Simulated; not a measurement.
# P2K6, a composed functional: a self-consistent calculation at fixed positions

Program: an electronic-structure code (development build), plane waves with its own PAW datasets. The cell is strained, with displaced atoms. It was generated, and needn't be a real material.

## Input

Lengths are in Å, energies in eV and positions fractional. Keys for the starting density, mixing and convergence are left out.

```yaml
crystal:
  lattice:
    - [2.858142, 4.962341, -0.002198]
    - [-2.857658, 4.962062, -0.006897]
    - [0.008299, -0.009273, 10.121304]
  atoms:
    - { symbol: P, position: [0.362164, 0.322429, 0.259452] }
    - { symbol: P, position: [0.666153, 0.643245, 0.744205] }
    - { symbol: K, position: [0.302498, 0.300611, 0.580194] }
    - { symbol: K, position: [0.688764, 0.647493, 0.076529] }
    - { symbol: K, position: [0.330534, 0.322423, 0.908785] }
    - { symbol: K, position: [0.687164, 0.634412, 0.415372] }
    - { symbol: K, position: [0.032052, 0.953456, 0.218492] }
    - { symbol: K, position: [0.01165, 0.021338, 0.757694] }
kpoints:
  mp_grid: { grid: [4, 4, 2], shift: [0.0, 0.0, 0.5] }
magnetization:
  spin_polarized: false
scf:
  occupations: { method: gaussian, width: 0.0206 }
  lower_state_search: "off"
hamiltonian:
  pseudopotentials: { kind: paw }
  xc:
    exchange: { pbe: { weight: 1.0, kappa: 1.221, mu: 0.2721 } }
    correlation: pbesol
basis:
  ecutwfc: 420
```

## Result

- Free energy: -10889.5346 eV per cell, -1361.1918 eV per atom (its zero depends on the PAW datasets)
- Energy extrapolated to zero smearing: -10889.5346 eV per cell
- Valence electrons: 64
- k-points at the start of the run: 16
- Spin: not polarised

Electrons near each atom are the smooth valence density's integral over a sphere (radii in Å: P 1.39, K 1.40). The spheres may overlap, only waves up to 11 Å⁻¹ are summed, and the values aren't ionic charges.

| Atom | Electrons |
|---|---|
| P 1 | 4.23 |
| P 2 | 4.25 |
| K 3 | 7.85 |
| K 4 | 7.85 |
| K 5 | 7.85 |
| K 6 | 7.85 |
| K 7 | 7.87 |
| K 8 | 7.88 |

Long-wave Fourier components of the smooth valence density, as its integral over the cell times exp(-iG·r), in electrons:

| h k l | d, Å | Re | Im |
|---|---|---|---|
| 0 0 1 | 10.121 | 1.48 | 0.61 |
| 0 0 2 | 5.061 | -7.45 | -1.00 |
| 1 1 0 | 4.962 | -5.45 | -3.15 |
| 1 0 0 | 4.953 | -1.74 | -1.26 |
| 0 1 0 | 4.953 | -4.68 | -1.45 |
| 1 1 -1 | 4.459 | 4.65 | 2.57 |
| 0 1 -1 | 4.453 | -6.62 | 0.16 |
| 1 1 1 | 4.452 | 0.56 | -0.29 |
| 1 0 1 | 4.450 | 6.46 | 0.94 |
| 1 0 -1 | 4.448 | -4.56 | 0.14 |
| 0 1 1 | 4.445 | 9.32 | 2.50 |
| 1 1 -2 | 3.546 | -14.8 | -0.18 |
| 0 1 -2 | 3.544 | -15.2 | 2.07 |
| 1 0 2 | 3.541 | -13.0 | -0.97 |

This state isn't known to be the ground state.
